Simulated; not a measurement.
# K2OsMg2Cl4, a composed functional: a self-consistent calculation at fixed positions

Program: an electronic-structure code (development build), plane waves with its own PAW datasets. The cell is disordered. It was generated, and needn't be a real material.

## Input

Lengths are in Å, energies in eV and positions fractional. Keys for the starting density, mixing and convergence are left out.

```yaml
crystal:
  lattice:
    - [6.488987, 0.839987, -0.330385]
    - [-0.535351, 6.526003, 0.074214]
    - [0.772818, 1.233157, 5.792284]
  atoms:
    - { symbol: K, position: [0.755516, 0.760896, 0.415861] }
    - { symbol: K, position: [0.23337, 0.5852, 0.738396] }
    - { symbol: Os, position: [0.443194, 0.416823, 0.252035] }
    - { symbol: Mg, position: [0.258318, 0.937632, 0.224348] }
    - { symbol: Mg, position: [0.506158, 0.108797, 0.716532] }
    - { symbol: Cl, position: [0.837624, 0.247457, 0.292452] }
    - { symbol: Cl, position: [0.76986, 0.595418, 0.95155] }
    - { symbol: Cl, position: [0.963374, 0.112723, 0.937781] }
    - { symbol: Cl, position: [0.132391, 0.190367, 0.534774] }
kpoints:
  mp_grid: { grid: [3, 3, 3], shift: [0.0, 0.5, 0.5] }
magnetization:
  spin_polarized: false
scf:
  occupations: { method: fermi_dirac }
  lower_state_search: "off"
hamiltonian:
  pseudopotentials: { kind: paw }
  xc: { exchange: { rpbe: 0.85, b88: 0.15 }, correlation: vwn5 }
basis:
  ecutwfc: 420
```

## Result

- Free energy: -22900.7937 eV per cell, -2544.5326 eV per atom (its zero depends on the PAW datasets)
- Energy extrapolated to zero smearing: -22900.6626 eV per cell
- Valence electrons: 82
- k-points at the start of the run: 14
- Spin: not polarised

Electrons near each atom are the smooth valence density's integral over a sphere (radii in Å: K 1.40, Os 1.40, Mg 1.40, Cl 1.28). The spheres may overlap, only waves up to 11 Å⁻¹ are summed, and the values aren't ionic charges.

| Atom | Electrons |
|---|---|
| K 1 | 7.84 |
| K 2 | 7.85 |
| Os 3 | 14.34 |
| Mg 4 | 8.70 |
| Mg 5 | 8.67 |
| Cl 6 | 6.25 |
| Cl 7 | 6.24 |
| Cl 8 | 6.28 |
| Cl 9 | 6.26 |

Long-wave Fourier components of the smooth valence density, as its integral over the cell times exp(-iG·r), in electrons:

| h k l | d, Å | Re | Im |
|---|---|---|---|
| 1 0 0 | 6.513 | -7.62 | -5.30 |
| 0 1 0 | 6.406 | -1.15 | -10.0 |
| 0 0 1 | 5.816 | -3.48 | -10.6 |
| 0 1 1 | 4.819 | -3.97 | 5.83 |
| 1 1 0 | 4.625 | 4.06 | 0.19 |
| 1 0 1 | 4.567 | 3.18 | 7.13 |
| 1 -1 0 | 4.511 | 10.7 | -4.51 |
| 1 0 -1 | 4.140 | 2.68 | -2.69 |
| 1 1 1 | 4.074 | 0.20 | -18.0 |
| 0 1 -1 | 3.928 | -0.74 | -2.22 |
| 1 -1 -1 | 3.700 | 3.95 | 10.3 |
| 1 -1 1 | 3.442 | -9.27 | -16.2 |
| 1 1 -1 | 3.290 | 15.3 | 8.68 |
| 2 0 0 | 3.256 | -5.83 | 8.63 |

This state isn't known to be the ground state.
